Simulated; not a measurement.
# Bi2Rb4Na2F12, r2SCAN: a self-consistent calculation at fixed positions

Program: an electronic-structure code (development build), plane waves with its own PAW datasets. The cell is disordered. It was generated, and needn't be a real material.

## Input

Lengths are in Å, energies in eV and positions fractional. Keys for the starting density, mixing and convergence are left out.

```yaml
crystal:
  lattice:
    - [7.328224, 0.811076, 0.362225]
    - [-1.805293, 6.746068, -0.345107]
    - [-0.275255, 0.33791, 7.214631]
  atoms:
    - { symbol: Bi, position: [0.471264, 0.258417, 0.429817] }
    - { symbol: Bi, position: [0.874986, 0.569466, 0.861631] }
    - { symbol: Rb, position: [0.742435, 0.856584, 0.193863] }
    - { symbol: Rb, position: [0.149861, 0.62191, 0.32315] }
    - { symbol: Rb, position: [0.250322, 0.926431, 0.749197] }
    - { symbol: Rb, position: [0.369269, 0.445537, 0.895656] }
    - { symbol: Na, position: [0.972853, 0.175688, 0.498043] }
    - { symbol: Na, position: [0.692172, 0.150567, 0.82178] }
    - { symbol: F, position: [0.631322, 0.46254, 0.213026] }
    - { symbol: F, position: [0.616733, 0.994585, 0.520234] }
    - { symbol: F, position: [0.14876, 0.24337, 0.167604] }
    - { symbol: F, position: [0.996591, 0.328042, 0.011111] }
    - { symbol: F, position: [0.974139, 0.068154, 0.938424] }
    - { symbol: F, position: [0.563564, 0.230018, 0.117069] }
    - { symbol: F, position: [0.76652, 0.878111, 0.648702] }
    - { symbol: F, position: [0.570805, 0.811985, 0.861676] }
    - { symbol: F, position: [0.559372, 0.725893, 0.641041] }
    - { symbol: F, position: [0.506346, 0.626334, 0.429215] }
    - { symbol: F, position: [0.410816, 0.947633, 0.320911] }
    - { symbol: F, position: [0.753391, 0.395943, 0.535109] }
kpoints:
  mp_grid: { grid: [3, 3, 3], shift: [0.0, 0.0, 0.0] }
magnetization:
  spin_polarized: false
scf:
  occupations: { method: fermi_dirac, width: 0.0205 }
  lower_state_search: "off"
hamiltonian:
  pseudopotentials: { kind: paw }
  xc: r2scan
basis:
  ecutwfc: 500
```

## Result

- Free energy: -50620.3597 eV per cell, -2531.0180 eV per atom (its zero depends on the PAW datasets)
- Energy extrapolated to zero smearing: -50620.3575 eV per cell
- Valence electrons: 168
- k-points at the start of the run: 14
- Spin: not polarised

Electrons near each atom are the smooth valence density's integral over a sphere (radii in Å: Bi 1.40, Rb 1.40, Na 1.40, F 0.96). The spheres may overlap, only waves up to 11 Å⁻¹ are summed, and the values aren't ionic charges.

| Atom | Electrons |
|---|---|
| Bi 1 | 12.50 |
| Bi 2 | 12.65 |
| Rb 3 | 7.49 |
| Rb 4 | 7.46 |
| Rb 5 | 7.48 |
| Rb 6 | 7.49 |
| Na 7 | 8.15 |
| Na 8 | 8.30 |
| F 9 | 6.70 |
| F 10 | 6.71 |
| F 11 | 6.66 |
| F 12 | 6.66 |
| F 13 | 6.68 |
| F 14 | 6.72 |
| F 15 | 6.72 |
| F 16 | 6.68 |
| F 17 | 6.59 |
| F 18 | 6.63 |
| F 19 | 6.71 |
| F 20 | 6.68 |

Long-wave Fourier components of the smooth valence density, as its integral over the cell times exp(-iG·r), in electrons:

| h k l | d, Å | Re | Im |
|---|---|---|---|
| 1 0 0 | 7.294 | -21.9 | 28.1 |
| 0 0 1 | 7.227 | -5.64 | 4.15 |
| 0 1 0 | 6.910 | 2.27 | -12.6 |
| 1 -1 0 | 5.449 | 0.62 | 10.2 |
| 1 0 1 | 5.179 | 7.15 | 6.86 |
| 1 0 -1 | 5.090 | 38.4 | -10.0 |
| 0 1 1 | 5.015 | -22.9 | 2.07 |
| 0 1 -1 | 4.974 | 7.37 | -13.1 |
| 1 1 0 | 4.672 | -7.62 | -7.83 |
| 1 -1 1 | 4.365 | -4.53 | -3.14 |
| 1 -1 -1 | 4.338 | 11.9 | 3.53 |
| 1 1 1 | 3.954 | 0.63 | -0.32 |
| 1 1 -1 | 3.894 | -11.5 | 0.62 |
| 2 0 0 | 3.647 | 16.7 | -11.8 |

This state isn't known to be the ground state.
